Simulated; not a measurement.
# Sr2In4Ir2, a composed functional: a self-consistent calculation at fixed positions

Program: an electronic-structure code (development build), plane waves with its own PAW datasets. The cell is a known structure type with other elements put in, at an estimated volume. It was generated, and needn't be a real material.

## Input

Lengths are in Å, energies in eV and positions fractional. Keys for the starting density, mixing and convergence are left out.

```yaml
crystal:
  lattice:
    - [4.32607485, 0.0, 0.0]
    - [2.16303792, -5.61765202, 0.0]
    - [0.0, 0.0, -7.86559046]
  atoms:
    - { symbol: Sr, position: [0.05421, 0.89158, 0.75] }
    - { symbol: Sr, position: [0.94579, 0.10842, 0.25] }
    - { symbol: In, position: [0.33619, 0.32762, 0.94503] }
    - { symbol: In, position: [0.66381, 0.67238, 0.44503] }
    - { symbol: In, position: [0.66381, 0.67238, 0.05497] }
    - { symbol: In, position: [0.33619, 0.32762, 0.55497] }
    - { symbol: Ir, position: [0.78136, 0.43728, 0.75] }
    - { symbol: Ir, position: [0.21864, 0.56272, 0.25] }
kpoints:
  mp_grid: { grid: [5, 3, 3], shift: [0.0, 0.0, 0.0] }
magnetization:
  spin_polarized: false
scf:
  occupations: { method: cold, width: 0.289 }
  lower_state_search: "off"
hamiltonian:
  pseudopotentials: { kind: paw }
  xc: { exchange: slater, correlation: lda }
basis:
  ecutwfc: 420
```

## Result

- Free energy: -52047.5755 eV per cell, -6505.9469 eV per atom (its zero depends on the PAW datasets)
- Energy extrapolated to zero smearing: -52047.5804 eV per cell
- Valence electrons: 106
- k-points at the start of the run: 16
- Spin: not polarised

Electrons near each atom are the smooth valence density's integral over a sphere (radii in Å: Sr 1.40, In 1.40, Ir 1.40). The spheres may overlap, only waves up to 11 Å⁻¹ are summed, and the values aren't ionic charges.

| Atom | Electrons |
|---|---|
| Sr 1 | 8.07 |
| Sr 2 | 8.07 |
| In 3 | 11.65 |
| In 4 | 11.65 |
| In 5 | 11.65 |
| In 6 | 11.65 |
| Ir 7 | 16.04 |
| Ir 8 | 16.04 |

Long-wave Fourier components of the smooth valence density, as its integral over the cell times exp(-iG·r), in electrons:

| h k l | d, Å | Re | Im |
|---|---|---|---|
| 0 1 0 | 5.618 | -35.5 | 0.00 |
| 0 1 1 | 4.571 | 13.8 | 0.00 |
| 0 1 -1 | 4.571 | -13.8 | 0.00 |
| 1 1 0 | 4.037 | -2.79 | 0.00 |
| 1 0 0 | 4.037 | -2.78 | 0.00 |
| 0 0 2 | 3.933 | -8.53 | 0.00 |
| 1 1 1 | 3.592 | 9.12 | 0.00 |
| 1 1 -1 | 3.592 | -9.12 | 0.00 |
| 1 0 1 | 3.592 | -9.12 | 0.00 |
| 1 0 -1 | 3.592 | 9.12 | 0.00 |
| 0 1 2 | 3.222 | 0.42 | 0.00 |
| 0 1 -2 | 3.222 | 0.42 | 0.00 |
| 1 2 0 | 2.832 | 22.6 | 0.00 |
| 1 -1 0 | 2.832 | 22.6 | 0.00 |

This state isn't known to be the ground state.
